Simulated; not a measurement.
# Cu2P2O8, a composed functional: a self-consistent calculation at fixed positions

Program: an electronic-structure code (development build), plane waves with its own PAW datasets. The cell is a known structure type with other elements put in, at an estimated volume. It was generated, and needn't be a real material.

## Input

Lengths are in Å, energies in eV and positions fractional. Keys for the starting density, mixing and convergence are left out.

```yaml
crystal:
  lattice:
    - [5.0681672, 0.0, 0.0]
    - [-2.50275706, 4.40113401, 0.0]
    - [0.0, 0.0, 8.28156395]
  atoms:
    - { symbol: Cu, position: [0.3539, 0.6361, 0.0625] }
    - { symbol: Cu, position: [0.6461, 0.3639, 0.5625] }
    - { symbol: P, position: [0.3137, 0.6982, 0.4371] }
    - { symbol: P, position: [0.6863, 0.3018, 0.9371] }
    - { symbol: O, position: [0.3346, 0.6673, 0.2621] }
    - { symbol: O, position: [0.6654, 0.3327, 0.7621] }
    - { symbol: O, position: [0.545, 0.978, 0.9774] }
    - { symbol: O, position: [0.455, 0.022, 0.4774] }
    - { symbol: O, position: [0.007, 0.451, 0.9837] }
    - { symbol: O, position: [0.993, 0.549, 0.4837] }
    - { symbol: O, position: [0.535, 0.441, 0.0247] }
    - { symbol: O, position: [0.465, 0.559, 0.5247] }
kpoints:
  mp_grid: { grid: [4, 4, 2], shift: [0.0, 0.0, 0.0] }
magnetization:
  spin_polarized: false
scf:
  occupations: { method: gaussian, width: 0.0368 }
  lower_state_search: "off"
hamiltonian:
  pseudopotentials: { kind: paw }
  xc: { exchange: r2scan, correlation: pbe }
basis:
  ecutwfc: 500
```

## Result

- Free energy: -19319.7663 eV per cell, -1609.9805 eV per atom (its zero depends on the PAW datasets)
- Energy extrapolated to zero smearing: -19319.7588 eV per cell
- Valence electrons: 96
- k-points at the start of the run: 20
- Spin: not polarised

Electrons near each atom are the smooth valence density's integral over a sphere (radii in Å: Cu 1.40, P 1.39, O 0.95). The spheres may overlap, only waves up to 11 Å⁻¹ are summed, and the values aren't ionic charges.

| Atom | Electrons |
|---|---|
| Cu 1 | 21.57 |
| Cu 2 | 21.57 |
| P 3 | 11.38 |
| P 4 | 11.38 |
| O 5 | 6.13 |
| O 6 | 6.13 |
| O 7 | 6.13 |
| O 8 | 6.13 |
| O 9 | 6.13 |
| O 10 | 6.13 |
| O 11 | 6.13 |
| O 12 | 6.13 |

Long-wave Fourier components of the smooth valence density, as its integral over the cell times exp(-iG·r), in electrons:

| h k l | d, Å | Re | Im |
|---|---|---|---|
| 1 0 0 | 4.406 | -37.3 | 0.00 |
| 0 1 0 | 4.401 | -38.0 | 0.00 |
| 1 -1 0 | 4.379 | -26.7 | 0.00 |
| 0 0 2 | 4.141 | 46.1 | -15.6 |
| 1 0 1 | 3.889 | -20.0 | -13.8 |
| 1 0 -1 | 3.889 | 20.0 | -13.8 |
| 0 1 1 | 3.886 | 19.2 | 11.8 |
| 0 1 -1 | 3.886 | -19.2 | 11.8 |
| 1 -1 1 | 3.871 | 19.9 | 26.9 |
| 1 -1 -1 | 3.871 | -19.9 | 26.9 |
| 1 0 2 | 3.017 | -16.5 | 12.9 |
| 1 0 -2 | 3.017 | -16.5 | -12.9 |
| 0 1 2 | 3.016 | -17.4 | 15.3 |
| 0 1 -2 | 3.016 | -17.4 | -15.3 |

This state isn't known to be the ground state.
